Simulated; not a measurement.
# DyPr, a composed functional: a self-consistent calculation at fixed positions

Program: an electronic-structure code (development build), plane waves with its own PAW datasets. The cell is a known structure type with other elements put in, at an estimated volume. It was generated, and needn't be a real material.

## Input

Lengths are in Å, energies in eV and positions fractional. Keys for the starting density, mixing and convergence are left out.

```yaml
crystal:
  lattice:
    - [0.0, 3.065029, 3.065029]
    - [3.065029, 0.0, 3.065029]
    - [3.065029, 3.065029, 0.0]
  atoms:
    - { symbol: Dy, position: [0.5, 0.5, 0.5] }
    - { symbol: Pr, position: [0.0, 0.0, 0.0] }
kpoints:
  mp_grid: { grid: [3, 3, 3], shift: [0, 0, 0] }
magnetization:
  spin_polarized: false
scf:
  occupations: { method: fermi_dirac }
hamiltonian:
  pseudopotentials: { kind: paw }
  xc: { preset: r2scan0, exx: 0.304 }
basis:
  ecutwfc: 500
```

## Result

The hybrid ran on the mesh above. Its free energy and density were then corrected to a 5×5×5 mesh, by adding the change that an r2SCAN run showed between the two meshes.

- Free energy: -17550.7638 eV per cell, -8775.3819 eV per atom (its zero depends on the PAW datasets)
- Valence electrons: 33
- Spin: not polarised

Electrons near each atom are the smooth valence density's integral over a sphere (radii in Å: Dy 1.40, Pr 1.40). The spheres may overlap, only waves up to 11 Å⁻¹ are summed, and the values aren't ionic charges.

| Atom | Electrons |
|---|---|
| Dy 1 | 18.13 |
| Pr 2 | 10.53 |

Long-wave Fourier components of the smooth valence density, as its integral over the cell times exp(-iG·r), in electrons:

| h k l | d, Å | Re | Im |
|---|---|---|---|
| 0 0 1 | 3.539 | -7.31 | 0.00 |
| 0 1 0 | 3.539 | -7.32 | 0.00 |
| 1 0 0 | 3.539 | -7.32 | 0.00 |
| 1 1 1 | 3.539 | -7.29 | 0.00 |
| 0 1 1 | 3.065 | 18.4 | 0.00 |
| 1 0 1 | 3.065 | 18.4 | 0.00 |
| 1 1 0 | 3.065 | 18.4 | 0.00 |
| 0 1 -1 | 2.167 | 12.7 | 0.00 |
| 1 0 -1 | 2.167 | 12.8 | 0.00 |
| 1 1 2 | 2.167 | 12.7 | 0.00 |
| 1 2 1 | 2.167 | 12.7 | 0.00 |
| 1 -1 0 | 2.167 | 12.7 | 0.00 |
| 2 1 1 | 2.167 | 12.7 | 0.00 |
| 0 1 2 | 1.848 | -6.15 | 0.00 |

A later search on this cell and these settings reached a state 240 meV per atom lower, so the state above isn't the ground state.
